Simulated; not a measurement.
# Cs3O8C, r2SCAN: a self-consistent calculation at fixed positions

Program: an electronic-structure code (development build), plane waves with its own PAW datasets. The cell is a crystal's, with a point defect. It was generated, and needn't be a real material.

## Input

Lengths are in Å, energies in eV and positions fractional. Keys for the starting density, mixing and convergence are left out.

```yaml
crystal:
  lattice:
    - [4.839863, 5.059901, 0.028653]
    - [4.738611, -4.965466, -0.119145]
    - [3.487581, -0.041088, -5.247159]
  atoms:
    - { symbol: Cs, position: [0.926046, 0.474657, 0.843688] }
    - { symbol: Cs, position: [0.471541, 0.903085, 0.844451] }
    - { symbol: Cs, position: [0.155423, 0.139425, 0.411801] }
    - { symbol: O, position: [0.432866, 0.446985, 0.801716] }
    - { symbol: O, position: [0.317476, 0.565211, 0.389057] }
    - { symbol: O, position: [0.555749, 0.30888, 0.395572] }
    - { symbol: O, position: [0.812086, 0.813327, 0.398811] }
    - { symbol: O, position: [0.056053, 0.03879, 0.013436] }
    - { symbol: O, position: [0.799344, 0.785414, 0.033135] }
    - { symbol: O, position: [0.383395, 0.778796, 0.432377] }
    - { symbol: O, position: [0.780577, 0.390765, 0.410302] }
    - { symbol: C, position: [0.885825, 0.883938, 0.150103] }
kpoints:
  mp_grid: { grid: [3, 3, 4], shift: [0.0, 0.5, 0.5] }
magnetization:
  spin_polarized: false
scf:
  occupations: { method: fermi_dirac }
  lower_state_search: "off"
hamiltonian:
  pseudopotentials: { kind: paw }
  xc: r2scan
basis:
  ecutwfc: 500
```

## Result

- Free energy: -21841.1957 eV per cell, -1820.0996 eV per atom (its zero depends on the PAW datasets)
- Energy extrapolated to zero smearing: -21840.8944 eV per cell
- Valence electrons: 79
- k-points at the start of the run: 18
- Spin: not polarised

Electrons near each atom are the smooth valence density's integral over a sphere (radii in Å: Cs 1.40, O 0.95, C 1.06). The spheres may overlap, only waves up to 11 Å⁻¹ are summed, and the values aren't ionic charges.

| Atom | Electrons |
|---|---|
| Cs 1 | 6.70 |
| Cs 2 | 6.70 |
| Cs 3 | 6.68 |
| O 4 | 5.19 |
| O 5 | 5.27 |
| O 6 | 5.26 |
| O 7 | 5.79 |
| O 8 | 5.87 |
| O 9 | 5.66 |
| O 10 | 5.28 |
| O 11 | 5.26 |
| C 12 | 5.34 |

Long-wave Fourier components of the smooth valence density, as its integral over the cell times exp(-iG·r), in electrons:

| h k l | d, Å | Re | Im |
|---|---|---|---|
| 1 0 0 | 6.317 | -1.06 | 3.43 |
| 0 1 0 | 6.118 | -1.37 | 6.39 |
| 0 1 1 | 5.330 | 10.3 | 0.80 |
| 1 0 1 | 5.286 | 13.4 | 0.62 |
| 0 0 1 | 5.212 | -6.33 | -7.13 |
| 1 -1 0 | 5.010 | 11.6 | -0.64 |
| 1 1 1 | 4.657 | -4.49 | -4.96 |
| 1 1 0 | 3.962 | 3.82 | -2.72 |
| 1 -1 -1 | 3.666 | 8.79 | 6.74 |
| 1 -1 1 | 3.560 | 6.08 | -6.77 |
| 2 0 1 | 3.432 | 9.55 | 11.6 |
| 0 2 1 | 3.390 | 9.07 | 11.3 |
| 1 0 -1 | 3.372 | 5.88 | 7.26 |
| 0 1 -1 | 3.300 | 5.80 | 7.35 |

This state isn't known to be the ground state.
